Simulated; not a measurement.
# Zr4C2S2, ωPBEh: a self-consistent calculation at fixed positions

Program: an electronic-structure code (development build), plane waves with its own PAW datasets. The cell matches entry 9008972 of the Crystallography Open Database, at 1.038 times its volume per atom.

## Input

Lengths are in Å, energies in eV and positions fractional. Keys for the starting density, mixing and convergence are left out.

```yaml
crystal:
  lattice:
    - [1.719365, 2.978026, 0.0]
    - [-1.719365, 2.978026, 0.0]
    - [0.0, 0.0, 12.262375]
  atoms:
    - { symbol: Zr, position: [0.33333, 0.33334, 0.099] }
    - { symbol: Zr, position: [0.66666, 0.66667, 0.599] }
    - { symbol: Zr, position: [0.33333, 0.33334, 0.401] }
    - { symbol: Zr, position: [0.66667, 0.66667, 0.901] }
    - { symbol: C, position: [0.0, 0.0, 0.0] }
    - { symbol: C, position: [0.0, 0.0, 0.5] }
    - { symbol: S, position: [0.66667, 0.66666, 0.25] }
    - { symbol: S, position: [0.33334, 0.33333, 0.75] }
kpoints:
  mp_grid: { grid: [4, 4, 1], shift: [0, 0, 0] }
magnetization:
  spin_polarized: false
scf:
  occupations: { method: cold, width: 0.0844 }
hamiltonian:
  pseudopotentials: { kind: paw }
  xc: wpbeh
basis:
  ecutwfc: 420
```

## Result

The hybrid ran on the mesh above. Its free energy and density were then corrected to a 6×6×2 mesh, by adding the change that a PBE run showed between the two meshes.

- Free energy: -19059.8655 eV per cell, -2382.4832 eV per atom (its zero depends on the PAW datasets)
- Valence electrons: 68
- k-points at the start of the run: 4
- Spin: not polarised

Electrons near each atom are the smooth valence density's integral over a sphere (radii in Å: Zr 1.40, C 1.06, S 1.32). The spheres may overlap, only waves up to 11 Å⁻¹ are summed, and the values aren't ionic charges.

| Atom | Electrons |
|---|---|
| Zr 1 | 10.14 |
| Zr 2 | 10.14 |
| Zr 3 | 10.14 |
| Zr 4 | 10.14 |
| C 5 | 3.89 |
| C 6 | 3.89 |
| S 7 | 5.55 |
| S 8 | 5.55 |

Long-wave Fourier components of the smooth valence density, as its integral over the cell times exp(-iG·r), in electrons:

| h k l | d, Å | Re | Im |
|---|---|---|---|
| 0 0 2 | 6.131 | 10.1 | 0.00 |
| 0 0 4 | 3.066 | -8.45 | 0.00 |
| 1 1 0 | 2.978 | -9.39 | 0.00 |
| 0 1 0 | 2.978 | -9.39 | 0.00 |
| 1 0 0 | 2.978 | -9.39 | 0.00 |
| 1 1 1 | 2.894 | 7.04 | 0.00 |
| 1 1 -1 | 2.894 | -7.04 | 0.00 |
| 0 1 1 | 2.894 | -7.04 | 0.00 |
| 0 1 -1 | 2.894 | 7.04 | 0.00 |
| 1 0 1 | 2.894 | -7.04 | 0.00 |
| 1 0 -1 | 2.894 | 7.04 | 0.00 |
| 1 1 2 | 2.679 | 3.04 | 0.00 |
| 1 1 -2 | 2.679 | 3.04 | 0.00 |
| 0 1 2 | 2.679 | 3.04 | 0.00 |

This state isn't known to be the ground state.
